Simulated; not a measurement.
# Ga2O4Cu2, LDA +U: a self-consistent calculation at fixed positions

Program: an electronic-structure code (development build), plane waves with its own PAW datasets. The cell is strained, with displaced atoms. It was generated, and needn't be a real material.

## Input

Lengths are in Å, energies in eV and positions fractional. Keys for the starting density, mixing and convergence are left out.

```yaml
crystal:
  lattice:
    - [0.769829, -2.969521, 0.094009]
    - [0.737086, 0.362184, -5.351966]
    - [5.363616, 1.34027, 2.688763]
  atoms:
    - { symbol: Ga, position: [0.944119, 0.479347, 0.500922] }
    - { symbol: Ga, position: [0.521671, 0.004305, 0.498147] }
    - { symbol: O, position: [0.016712, 0.141796, 0.324245] }
    - { symbol: O, position: [0.462563, 0.577014, 0.335879] }
    - { symbol: O, position: [0.01736, 0.881942, 0.689242] }
    - { symbol: O, position: [0.496024, 0.390412, 0.686815] }
    - { symbol: Cu, position: [0.035564, 0.966461, 0.994967] }
    - { symbol: Cu, position: [0.527696, 0.449196, 0.980619] }
kpoints:
  mp_grid: { grid: [6, 4, 3], shift: [0.5, 0.0, 0.0] }
magnetization:
  spin_polarized: true
scf:
  occupations: { method: cold, width: 0.0152 }
hamiltonian:
  pseudopotentials: { kind: paw }
  xc: lda
  hubbard:
    projectors: all-electron-ortho-atomic
    sites:
      - { species: Cu, l: d, u_eff: 4.66 }
      - { species: O, l: p, u_eff: 0.0 }
    v: [{ species: [Cu, O], l: [d, p], v: 1.09, r_cut: 2.09 }]
basis:
  ecutwfc: 420
```

## Result

- Free energy: -22744.3004 eV per cell, -2843.0375 eV per atom (its zero depends on the PAW datasets)
- Energy extrapolated to zero smearing: -22744.3004 eV per cell
- Valence electrons: 88
- k-points at the start of the run: 36
- Spin: collinear, with every site's spin moment under 0.01 μB

Electrons near each atom are the smooth valence density's integral over a sphere (radii in Å: Ga 1.40, O 0.95, Cu 1.40). The spheres may overlap, only waves up to 11 Å⁻¹ are summed, and the values aren't ionic charges.

| Atom | Electrons |
|---|---|
| Ga 1 | 12.99 |
| Ga 2 | 12.16 |
| O 3 | 5.67 |
| O 4 | 5.62 |
| O 5 | 5.64 |
| O 6 | 5.75 |
| Cu 7 | 18.85 |
| Cu 8 | 18.91 |

Long-wave Fourier components of the smooth valence density, as the integral over the cell of the density times exp(-iG·r), in electrons:

| h k l | d, Å | Re | Im |
|---|---|---|---|
| 0 0 1 | 5.867 | 2.39 | 3.19 |
| 0 1 0 | 5.159 | -1.06 | -5.01 |
| 0 1 -1 | 4.617 | 2.84 | 1.15 |
| 0 1 1 | 3.403 | 0.30 | -0.20 |
| 1 0 0 | 3.063 | -0.56 | 1.52 |
| 0 1 -2 | 2.957 | -0.83 | 1.26 |
| 0 0 2 | 2.933 | 35.3 | 5.75 |
| 1 0 1 | 2.719 | -0.22 | -5.22 |
| 1 0 -1 | 2.712 | 1.58 | -2.54 |
| 1 -1 0 | 2.703 | 20.0 | -13.3 |
| 0 2 -1 | 2.673 | 20.9 | 11.0 |
| 1 -1 1 | 2.618 | 46.5 | -9.58 |
| 0 2 0 | 2.579 | 41.9 | 15.9 |
| 1 1 0 | 2.570 | 23.5 | -0.07 |

This state isn't known to be the ground state.
